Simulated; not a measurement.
# Au2Gd2, PBE: a self-consistent calculation at fixed positions

Program: an electronic-structure code (development build), plane waves with its own PAW datasets. The cell is a known structure type with other elements put in, at an estimated volume, with no exact symmetry. It was generated, and needn't be a real material.

## Input

Lengths are in Å, energies in eV and positions fractional. Keys for the starting density, mixing and convergence are left out.

```yaml
crystal:
  lattice:
    - [3.460003, -0.009494, 0.027561]
    - [-0.018988, 7.041176, 0.10921]
    - [0.027561, 0.054605, 3.51689]
  atoms:
    - { symbol: Au, position: [0.912469, 0.4943075, 0.999254] }
    - { symbol: Gd, position: [0.502225, 0.2452695, 0.434708], spin: 4.9, spin_axis: [-0.18377, -0.71849, -0.67082] }
    - { symbol: Au, position: [0.912469, 0.9943075, 0.999254] }
    - { symbol: Gd, position: [0.502225, 0.7452695, 0.434708], spin: 4.9, spin_axis: [-0.71268, 0.06683, 0.6983] }
kpoints:
  mp_grid: { grid: [5, 3, 5], shift: [0.5, 0.5, 0.0] }
magnetization:
  noncollinear: true
  spin_orbit: false
scf:
  occupations: { method: fermi_dirac, width: 0.0711 }
hamiltonian:
  pseudopotentials: { kind: paw }
  xc: pbe
basis:
  ecutwfc: 420
```

## Result

The moments were held by a constraint that the input above leaves out: spin_locking {"lock_directions": true}.

- Free energy: -44965.3540 eV per cell, -11241.3385 eV per atom (its zero depends on the PAW datasets)
- Energy extrapolated to zero smearing: -44965.3239 eV per cell
- Valence electrons: 74
- k-points at the start of the run: 38
- Spin: spinor wavefunctions
- Total spin moment of the cell: about (-6.4, -4.7, 0.2) μB

Electrons near each atom are the smooth valence density's integral over a sphere (radii in Å: Au 1.40, Gd 1.40). The spheres may overlap, only waves up to 11 Å⁻¹ are summed, and the values aren't ionic charges. The spin moments are the program's own, under a smooth weight round each atom that overlaps its neighbours', so an atom can show some of a neighbour's spin and they needn't add up to the total.

| Atom | Electrons | Spin moment (x, y, z), μB |
|---|---|---|
| Au 1 | 18.04 | -0.02, -0.01, 0.00 |
| Gd 2 | 15.90 | -1.22, -4.78, -4.46 |
| Au 3 | 18.04 | -0.02, -0.01, 0.00 |
| Gd 4 | 15.90 | -4.74, 0.44, 4.65 |

Long-wave Fourier components of the smooth valence density, as the integral over the cell of the density times exp(-iG·r), in electrons:

| h k l | d, Å | Re | Im |
|---|---|---|---|
| 0 2 0 | 3.519 | 2.95 | 0.50 |
| 0 0 1 | 3.515 | 4.95 | -9.35 |
| 1 0 0 | 3.460 | -0.93 | 14.1 |
| 0 2 1 | 2.527 | 35.2 | 9.45 |
| 1 0 1 | 2.486 | 32.3 | 16.8 |
| 1 -2 0 | 2.474 | 34.1 | 7.54 |
| 1 2 0 | 2.460 | 32.4 | 11.8 |
| 0 2 -1 | 2.449 | 34.8 | -4.56 |
| 1 0 -1 | 2.446 | 31.5 | 2.83 |
| 1 2 1 | 2.048 | -0.53 | 2.48 |
| 1 -2 -1 | 2.033 | 0.73 | 12.8 |
| 1 -2 1 | 2.014 | -0.09 | 2.13 |
| 1 2 -1 | 1.985 | -1.00 | 12.5 |
| 0 4 0 | 1.760 | 21.1 | 2.80 |
